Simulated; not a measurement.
# C2H4Br2F2, r2SCANh: a self-consistent calculation at fixed positions

Program: an electronic-structure code (development build), plane waves with its own PAW datasets. The cell is a known structure type with other elements put in, then strained and with its atoms displaced. It was generated, and needn't be a real material.

## Input

Lengths are in Å, energies in eV and positions fractional. Keys for the starting density, mixing and convergence are left out.

```yaml
crystal:
  lattice:
    - [6.935998, 0.16185, 0.046319]
    - [0.099194, 4.240984, -0.106072]
    - [-1.574907, -0.159481, 4.77801]
  atoms:
    - { symbol: C, position: [0.191454, 0.855077, 0.348077] }
    - { symbol: C, position: [0.81348, 0.358418, 0.661885] }
    - { symbol: H, position: [0.154839, 0.605307, 0.294696] }
    - { symbol: H, position: [0.850059, 0.108211, 0.708464] }
    - { symbol: H, position: [0.267834, 0.89907, 0.572199] }
    - { symbol: H, position: [0.731126, 0.398699, 0.420012] }
    - { symbol: Br, position: [0.372572, 0.990878, 0.170993] }
    - { symbol: Br, position: [0.630071, 0.502188, 0.837131] }
    - { symbol: F, position: [0.010178, 0.04755, 0.269718] }
    - { symbol: F, position: [0.990241, 0.542237, 0.735012] }
kpoints:
  mp_grid: { grid: [2, 3, 2], shift: [0, 0, 0] }
magnetization:
  spin_polarized: false
scf:
  occupations: { method: fermi_dirac, width: 0.0332 }
hamiltonian:
  pseudopotentials: { kind: paw }
  xc: r2scanh
basis:
  ecutwfc: 500
```

## Result

The hybrid ran on the mesh above. Its free energy and density were then corrected to a 3×4×4 mesh, by adding the change that an r2SCAN run showed between the two meshes.

- Free energy: -7770.6364 eV per cell, -777.0636 eV per atom (its zero depends on the PAW datasets)
- Valence electrons: 40
- k-points at the start of the run: 8
- Spin: not polarised

Electrons near each atom are the smooth valence density's integral over a sphere (radii in Å: C 1.06, H 0.66, Br 1.40, F 0.96). The spheres may overlap, only waves up to 11 Å⁻¹ are summed, and the values aren't ionic charges.

| Atom | Electrons |
|---|---|
| C 1 | 4.52 |
| C 2 | 4.51 |
| H 3 | 0.87 |
| H 4 | 0.86 |
| H 5 | 0.88 |
| H 6 | 0.77 |
| Br 7 | 6.28 |
| Br 8 | 6.36 |
| F 9 | 6.80 |
| F 10 | 6.81 |

Long-wave Fourier components of the smooth valence density, as its integral over the cell times exp(-iG·r), in electrons:

| h k l | d, Å | Re | Im |
|---|---|---|---|
| 1 0 0 | 6.600 | 8.69 | 0.00 |
| 0 0 1 | 4.784 | -1.82 | -0.03 |
| 1 0 -1 | 4.597 | 5.98 | 0.10 |
| 0 1 0 | 4.233 | -0.12 | 0.14 |
| 1 1 0 | 3.611 | 5.17 | -9.69 |
| 1 -1 0 | 3.518 | -5.35 | -8.57 |
| 1 0 1 | 3.410 | -13.9 | 0.53 |
| 2 0 0 | 3.300 | 5.58 | 0.08 |
| 0 1 -1 | 3.254 | -0.95 | 17.3 |
| 1 1 -1 | 3.227 | -1.34 | 7.26 |
| 2 0 -1 | 3.213 | 1.42 | -0.13 |
| 0 1 1 | 3.093 | 0.15 | -16.4 |
| 1 -1 -1 | 3.012 | 1.03 | 7.23 |
| 1 -1 1 | 2.684 | 3.85 | -6.83 |

This state isn't known to be the ground state.
